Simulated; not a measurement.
# NaBr, a composed functional: a self-consistent calculation at fixed positions

Program: an electronic-structure code (development build), plane waves with its own PAW datasets. The cell matches entry 9007466 of the Crystallography Open Database, at 0.990 times its volume per atom.

## Input

Lengths are in Å, energies in eV and positions fractional. Keys for the starting density, mixing and convergence are left out.

```yaml
crystal:
  lattice:
    - [0.0, 2.989023, 2.989023]
    - [2.989023, 0.0, 2.989023]
    - [2.989023, 2.989023, 0.0]
  atoms:
    - { symbol: Na, position: [0.0, 0.0, 0.0] }
    - { symbol: Br, position: [0.5, 0.5, 0.5] }
kpoints:
  mp_grid: { grid: [5, 5, 5], shift: [0.0, 0.0, 0.0] }
magnetization:
  spin_polarized: false
scf:
  occupations: { method: fermi_dirac }
  lower_state_search: "off"
hamiltonian:
  pseudopotentials: { kind: paw }
  xc: { exchange: { rpw86: 0.44, b88: 0.56 }, correlation: lyp }
basis:
  ecutwfc: 420
```

## Result

- Free energy: -4300.6303 eV per cell, -2150.3151 eV per atom (its zero depends on the PAW datasets)
- Energy extrapolated to zero smearing: -4300.6303 eV per cell
- Valence electrons: 16
- k-points at the start of the run: 10
- Spin: not polarised

Electrons near each atom are the smooth valence density's integral over a sphere (radii in Å: Na 1.40, Br 1.40). The spheres may overlap, only waves up to 11 Å⁻¹ are summed, and the values aren't ionic charges.

| Atom | Electrons |
|---|---|
| Na 1 | 8.23 |
| Br 2 | 6.12 |

Long-wave Fourier components of the smooth valence density, as its integral over the cell times exp(-iG·r), in electrons:

| h k l | d, Å | Re | Im |
|---|---|---|---|
| 0 1 0 | 3.451 | 3.34 | 0.00 |
| 1 0 0 | 3.451 | 3.34 | 0.00 |
| 0 0 1 | 3.451 | 3.34 | 0.00 |
| 1 1 1 | 3.451 | 3.34 | 0.00 |
| 0 1 1 | 2.989 | 9.51 | 0.00 |
| 1 0 1 | 2.989 | 9.51 | 0.00 |
| 1 1 0 | 2.989 | 9.51 | 0.00 |
| 0 1 -1 | 2.114 | 6.54 | 0.00 |
| 1 0 -1 | 2.114 | 6.54 | 0.00 |
| 1 1 2 | 2.114 | 6.54 | 0.00 |
| 1 2 1 | 2.114 | 6.54 | 0.00 |
| 1 -1 0 | 2.114 | 6.54 | 0.00 |
| 2 1 1 | 2.114 | 6.54 | 0.00 |
| 0 2 1 | 1.802 | 4.55 | 0.00 |

This state isn't known to be the ground state.
